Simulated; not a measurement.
# F5ORb2Co, a composed functional: a self-consistent calculation at fixed positions

Program: an electronic-structure code (development build), plane waves with its own PAW datasets. The cell is a crystal's, with a point defect. It was generated, and needn't be a real material.

## Input

Lengths are in Å, energies in eV and positions fractional. Keys for the starting density, mixing and convergence are left out.

```yaml
crystal:
  lattice:
    - [0.130186, 4.034825, 4.004235]
    - [4.247301, -0.006622, 4.141043]
    - [4.195521, 4.119854, 0.045158]
  atoms:
    - { symbol: F, position: [0.808248, 0.197655, 0.181767] }
    - { symbol: O, position: [0.184137, 0.815421, 0.190851] }
    - { symbol: F, position: [0.174972, 0.840524, 0.786166] }
    - { symbol: F, position: [0.809323, 0.192453, 0.809216] }
    - { symbol: F, position: [0.199901, 0.196302, 0.80236] }
    - { symbol: F, position: [0.804071, 0.814327, 0.20478] }
    - { symbol: Rb, position: [0.23349, 0.254947, 0.248885] }
    - { symbol: Rb, position: [0.740689, 0.759786, 0.738141] }
    - { symbol: Co, position: [0.003111, 0.005344, 0.002338] }
kpoints:
  mp_grid: { grid: [4, 4, 4], shift: [0.0, 0.5, 0.5] }
magnetization:
  spin_polarized: false
scf:
  occupations: { method: fermi_dirac }
  lower_state_search: "off"
hamiltonian:
  pseudopotentials: { kind: paw }
  xc: { exchange: { pbe: 0.49, b88: 0.51 }, correlation: pbe }
basis:
  ecutwfc: 420
```

## Result

- Free energy: -16286.4810 eV per cell, -1809.6090 eV per atom (its zero depends on the PAW datasets)
- Energy extrapolated to zero smearing: -16286.3418 eV per cell
- Valence electrons: 76
- k-points at the start of the run: 32
- Spin: not polarised

Electrons near each atom are the smooth valence density's integral over a sphere (radii in Å: F 0.96, O 0.95, Rb 1.40, Co 1.39). The spheres may overlap, only waves up to 11 Å⁻¹ are summed, and the values aren't ionic charges.

| Atom | Electrons |
|---|---|
| F 1 | 6.97 |
| O 2 | 5.82 |
| F 3 | 6.91 |
| F 4 | 6.93 |
| F 5 | 6.94 |
| F 6 | 6.93 |
| Rb 7 | 7.48 |
| Rb 8 | 7.48 |
| Co 9 | 24.77 |

Long-wave Fourier components of the smooth valence density, as its integral over the cell times exp(-iG·r), in electrons:

| h k l | d, Å | Re | Im |
|---|---|---|---|
| 0 1 0 | 4.803 | 29.3 | -2.35 |
| 1 1 1 | 4.790 | 28.2 | -0.23 |
| 0 0 1 | 4.723 | 26.3 | 1.06 |
| 1 0 0 | 4.593 | 28.3 | 0.98 |
| 0 1 1 | 4.153 | 17.3 | -1.40 |
| 1 0 1 | 4.079 | 18.9 | 0.14 |
| 1 1 0 | 4.046 | 16.6 | -1.58 |
| 1 2 1 | 2.965 | 14.8 | 0.19 |
| 1 1 2 | 2.939 | 15.4 | -1.43 |
| 0 1 -1 | 2.907 | 15.0 | -3.71 |
| 1 -1 0 | 2.882 | 16.8 | 0.60 |
| 2 1 1 | 2.840 | 15.2 | 2.33 |
| 1 0 -1 | 2.835 | 12.8 | 0.72 |
| 1 2 2 | 2.534 | 9.52 | -1.11 |

This state isn't known to be the ground state.
